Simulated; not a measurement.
# Ba2CoO6W, PBEsol +U: a self-consistent calculation at fixed positions

Program: an electronic-structure code (development build), plane waves with its own PAW datasets. The cell matches entry 1534374 of the Crystallography Open Database, at 1.048 times its volume per atom.

## Input

Lengths are in Å, energies in eV and positions fractional. Keys for the starting density, mixing and convergence are left out.

```yaml
crystal:
  lattice:
    - [0.0, 4.115377, 4.115377]
    - [4.115377, 0.0, 4.115377]
    - [4.115377, 4.115377, 0.0]
  atoms:
    - { symbol: Ba, position: [0.25, 0.25, 0.25] }
    - { symbol: Ba, position: [0.75, 0.75, 0.75] }
    - { symbol: Co, position: [0.0, 0.0, 0.0], spin: 3.0 }
    - { symbol: O, position: [0.738, 0.262, 0.262] }
    - { symbol: O, position: [0.262, 0.738, 0.262] }
    - { symbol: O, position: [0.262, 0.738, 0.738] }
    - { symbol: O, position: [0.738, 0.262, 0.738] }
    - { symbol: O, position: [0.262, 0.262, 0.738] }
    - { symbol: O, position: [0.738, 0.738, 0.262] }
    - { symbol: W, position: [0.5, 0.5, 0.5], spin: 1.0 }
kpoints:
  mp_grid: { grid: [4, 4, 4], shift: [0.0, 0.0, 0.0] }
magnetization:
  spin_polarized: true
scf:
  occupations: { method: cold, width: 0.0514 }
hamiltonian:
  pseudopotentials: { kind: paw }
  xc: pbesol
  hubbard:
    projectors: all-electron-ortho-atomic
    sites:
      - { species: Co, l: d, u_eff: 6.15 }
      - { species: W, l: d, u_eff: 2.2 }
      - { species: O, l: p, u_eff: 0.0 }
    v: [{ species: [Co, O], l: [d, p], v: 0.2, r_cut: 2.588 }]
basis:
  ecutwfc: 420
```

## Result

- Free energy: -30444.2893 eV per cell, -3044.4289 eV per atom (its zero depends on the PAW datasets)
- Energy extrapolated to zero smearing: -30444.2893 eV per cell
- Valence electrons: 87
- k-points at the start of the run: 36 (the crystal's symmetry wasn't imposed)
- Spin: collinear
- Total spin moment of the cell: about 3.0 μB

Electrons near each atom are the smooth valence density's integral over a sphere (radii in Å: Ba 1.40, Co 1.39, O 0.95, W 1.40). The spheres may overlap, only waves up to 11 Å⁻¹ are summed, and the values aren't ionic charges. The spin moments are the program's own, from other spheres that don't overlap.

| Atom | Electrons | Spin moment, μB |
|---|---|---|
| Ba 1 | 7.37 | 0.00 |
| Ba 2 | 7.37 | 0.00 |
| Co 3 | 16.19 | 2.66 |
| O 4 | 5.68 | 0.03 |
| O 5 | 5.68 | 0.03 |
| O 6 | 5.68 | 0.03 |
| O 7 | 5.68 | 0.03 |
| O 8 | 5.68 | 0.03 |
| O 9 | 5.68 | 0.03 |
| W 10 | 13.18 | 0.02 |

Long-wave Fourier components of the smooth valence density, as its integral over the cell times exp(-iG·r), in electrons:

| h k l | d, Å | Re | Im |
|---|---|---|---|
| 0 0 1 | 4.752 | 1.94 | 0.00 |
| 0 1 0 | 4.752 | 1.96 | 0.00 |
| 1 0 0 | 4.752 | 1.94 | 0.00 |
| 1 1 1 | 4.752 | 1.94 | 0.00 |
| 0 1 1 | 4.115 | 23.1 | 0.00 |
| 1 0 1 | 4.115 | 23.1 | 0.00 |
| 1 1 0 | 4.115 | 23.1 | 0.00 |
| 0 1 -1 | 2.910 | 16.9 | 0.00 |
| 1 0 -1 | 2.910 | 16.8 | 0.00 |
| 1 1 2 | 2.910 | 16.8 | 0.00 |
| 1 2 1 | 2.910 | 16.9 | 0.00 |
| 1 -1 0 | 2.910 | 16.9 | 0.00 |
| 2 1 1 | 2.910 | 16.8 | 0.00 |
| 0 1 2 | 2.482 | 6.13 | 0.00 |

This state isn't known to be the ground state.
